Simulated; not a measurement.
# B6O3Lu2, PBE: a self-consistent calculation at fixed positions

Program: an electronic-structure code (development build), plane waves with its own PAW datasets. The cell is a known structure type with other elements put in, then strained and with its atoms displaced. It was generated, and needn't be a real material.

## Input

Lengths are in Å, energies in eV and positions fractional. Keys for the starting density, mixing and convergence are left out.

```yaml
crystal:
  lattice:
    - [3.729464, 4.236518, 0.073445]
    - [3.710343, -4.219603, -0.029866]
    - [-0.019642, -0.041193, -3.367781]
  atoms:
    - { symbol: B, position: [0.386528, 0.081221, 0.498083] }
    - { symbol: B, position: [0.607014, 0.924822, 0.493805] }
    - { symbol: B, position: [0.089011, 0.384535, 0.509676] }
    - { symbol: B, position: [0.918711, 0.612258, 0.502187] }
    - { symbol: O, position: [0.003712, 0.004856, 0.489926] }
    - { symbol: B, position: [0.374619, 0.379886, 0.505538] }
    - { symbol: B, position: [0.621272, 0.620006, 0.497137] }
    - { symbol: O, position: [0.225768, 0.227127, 0.996816] }
    - { symbol: O, position: [0.773797, 0.774989, 0.995456] }
    - { symbol: Lu, position: [0.271226, 0.722051, 0.002969] }
    - { symbol: Lu, position: [0.726618, 0.277497, 0.007443] }
kpoints:
  mp_grid: { grid: [3, 3, 5], shift: [0.0, 0.5, 0.5] }
magnetization:
  spin_polarized: false
scf:
  occupations: { method: fermi_dirac }
  lower_state_search: "off"
hamiltonian:
  pseudopotentials: { kind: paw }
  xc: pbe
basis:
  ecutwfc: 420
```

## Result

- Free energy: -32093.8707 eV per cell, -2917.6246 eV per atom (its zero depends on the PAW datasets)
- Energy extrapolated to zero smearing: -32093.7769 eV per cell
- Valence electrons: 86
- k-points at the start of the run: 23
- Spin: not polarised

Electrons near each atom are the smooth valence density's integral over a sphere (radii in Å: B 1.15, O 0.95, Lu 1.40). The spheres may overlap, only waves up to 11 Å⁻¹ are summed, and the values aren't ionic charges.

| Atom | Electrons |
|---|---|
| B 1 | 3.13 |
| B 2 | 3.09 |
| B 3 | 3.13 |
| B 4 | 3.05 |
| O 5 | 5.43 |
| B 6 | 3.40 |
| B 7 | 3.28 |
| O 8 | 5.47 |
| O 9 | 5.45 |
| Lu 10 | 22.99 |
| Lu 11 | 22.98 |

Long-wave Fourier components of the smooth valence density, as its integral over the cell times exp(-iG·r), in electrons:

| h k l | d, Å | Re | Im |
|---|---|---|---|
| 1 0 0 | 5.597 | -1.99 | -0.39 |
| 0 1 0 | 5.573 | -3.33 | -0.30 |
| 1 -1 0 | 4.227 | -21.9 | -0.05 |
| 1 1 0 | 3.720 | 26.9 | 0.17 |
| 0 0 1 | 3.367 | 31.2 | -1.22 |
| 1 0 -1 | 2.917 | -6.40 | 0.14 |
| 0 1 1 | 2.891 | -7.45 | 0.01 |
| 0 1 -1 | 2.872 | -6.61 | 0.40 |
| 1 0 1 | 2.854 | -5.27 | 0.23 |
| 2 0 0 | 2.799 | -33.4 | -0.67 |
| 0 2 0 | 2.787 | -32.5 | -0.26 |
| 1 -1 -1 | 2.666 | -26.8 | -1.09 |
| 2 -1 0 | 2.639 | 17.7 | 0.00 |
| 1 -2 0 | 2.632 | 18.0 | 0.27 |

This state isn't known to be the ground state.
